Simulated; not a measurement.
# Ho2Ag2In2, a composed functional: a self-consistent calculation at fixed positions

Program: an electronic-structure code (development build), plane waves with its own PAW datasets. The cell is a known structure type with other elements put in, at an estimated volume. It was generated, and needn't be a real material.

## Input

Lengths are in Å, energies in eV and positions fractional. Keys for the starting density, mixing and convergence are left out.

```yaml
crystal:
  lattice:
    - [2.363023, 4.092874, 0.0]
    - [-2.363023, 4.092874, 0.0]
    - [0.0, 0.0, 7.401642]
  atoms:
    - { symbol: Ho, position: [0.0, 0.0, 0.0] }
    - { symbol: Ho, position: [0.0, 0.0, 0.5] }
    - { symbol: Ag, position: [0.3333, 0.3334, 0.6907] }
    - { symbol: Ag, position: [0.6666, 0.6667, 0.1907] }
    - { symbol: In, position: [0.3333, 0.3334, 0.2802] }
    - { symbol: In, position: [0.6666, 0.6667, 0.7802] }
kpoints:
  mp_grid: { grid: [5, 5, 3], shift: [0.0, 0.0, 0.0] }
magnetization:
  spin_polarized: false
scf:
  occupations: { method: fermi_dirac }
  lower_state_search: "off"
hamiltonian:
  pseudopotentials: { kind: paw }
  xc:
    exchange: { pbe: { weight: 1.0, kappa: 0.867, mu: 0.2741 } }
    correlation: lda
basis:
  ecutwfc: 420
```

## Result

- Free energy: -49703.1598 eV per cell, -8283.8600 eV per atom (its zero depends on the PAW datasets)
- Energy extrapolated to zero smearing: -49702.5579 eV per cell
- Valence electrons: 106
- k-points at the start of the run: 24
- Spin: not polarised

Electrons near each atom are the smooth valence density's integral over a sphere (radii in Å: Ho 1.40, Ag 1.40, In 1.40). The spheres may overlap, only waves up to 11 Å⁻¹ are summed, and the values aren't ionic charges.

| Atom | Electrons |
|---|---|
| Ho 1 | 18.99 |
| Ho 2 | 18.99 |
| Ag 3 | 18.22 |
| Ag 4 | 18.22 |
| In 5 | 11.65 |
| In 6 | 11.65 |

Long-wave Fourier components of the smooth valence density, as its integral over the cell times exp(-iG·r), in electrons:

| h k l | d, Å | Re | Im |
|---|---|---|---|
| 0 1 0 | 4.093 | 7.66 | 0.01 |
| 1 0 0 | 4.093 | 7.66 | -0.01 |
| 1 1 0 | 4.093 | 7.67 | 0.00 |
| 0 0 2 | 3.701 | -7.01 | -13.0 |
| 0 1 1 | 3.582 | 8.01 | 11.8 |
| 0 1 -1 | 3.582 | -8.01 | 11.8 |
| 1 0 1 | 3.582 | 8.01 | 11.8 |
| 1 0 -1 | 3.582 | -8.01 | 11.8 |
| 1 1 1 | 3.582 | -8.01 | -11.8 |
| 1 1 -1 | 3.582 | 8.01 | -11.8 |
| 0 1 2 | 2.745 | 40.8 | 5.40 |
| 0 1 -2 | 2.745 | 40.8 | -5.41 |
| 1 0 2 | 2.745 | 40.8 | 5.41 |
| 1 0 -2 | 2.745 | 40.8 | -5.40 |

A later search on this cell and these settings reached a state 2.5 meV per atom lower, so the state above isn't the ground state.
